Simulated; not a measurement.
# ZrO, PBE: a self-consistent calculation at fixed positions

Program: an electronic-structure code (development build), plane waves with its own PAW datasets. The cell is a known structure type with other elements put in, then strained and with its atoms displaced. It was generated, and needn't be a real material.

## Input

Lengths are in Å, energies in eV and positions fractional. Keys for the starting density, mixing and convergence are left out.

```yaml
crystal:
  lattice:
    - [-0.07685, 2.25411, 2.143671]
    - [2.037753, -0.009677, 2.076498]
    - [2.062738, 2.211922, -0.034662]
  atoms:
    - { symbol: Zr, position: [0.029619, 0.978893, 0.020086] }
    - { symbol: O, position: [0.626485, 0.443321, 0.496647] }
kpoints:
  mp_grid: { grid: [7, 7, 7], shift: [0.0, 0.0, 0.5] }
magnetization:
  spin_polarized: false
scf:
  occupations: { method: fermi_dirac, width: 0.0419 }
  lower_state_search: "off"
hamiltonian:
  pseudopotentials: { kind: paw }
  xc: pbe
basis:
  ecutwfc: 420
```

## Result

- Free energy: -4751.9408 eV per cell, -2375.9704 eV per atom (its zero depends on the PAW datasets)
- Energy extrapolated to zero smearing: -4751.9384 eV per cell
- Valence electrons: 18
- k-points at the start of the run: 172
- Spin: not polarised

Electrons near each atom are the smooth valence density's integral over a sphere (radii in Å: Zr 1.40, O 0.95). The spheres may overlap, only waves up to 11 Å⁻¹ are summed, and the values aren't ionic charges.

| Atom | Electrons |
|---|---|
| Zr 1 | 11.12 |
| O 2 | 5.98 |

Long-wave Fourier components of the smooth valence density, as its integral over the cell times exp(-iG·r), in electrons:

| h k l | d, Å | Re | Im |
|---|---|---|---|
| 1 0 0 | 2.554 | 2.08 | 1.93 |
| 0 0 1 | 2.490 | 0.82 | -0.68 |
| 0 1 0 | 2.446 | 0.98 | -0.74 |
| 1 1 1 | 2.431 | 1.01 | 0.74 |
| 1 0 1 | 2.237 | 6.27 | -3.65 |
| 1 1 0 | 2.125 | 6.53 | -1.59 |
| 0 1 1 | 2.086 | 6.41 | 1.20 |
| 2 1 1 | 1.552 | 2.16 | -2.49 |
| 1 -1 0 | 1.544 | 2.26 | -2.34 |
| 0 1 -1 | 1.530 | 3.30 | 1.02 |
| 1 0 -1 | 1.526 | 2.78 | -1.54 |
| 1 1 2 | 1.508 | 3.09 | -1.15 |
| 1 2 1 | 1.454 | 2.94 | -0.16 |
| 2 0 1 | 1.355 | 0.76 | 1.02 |

This state isn't known to be the ground state.
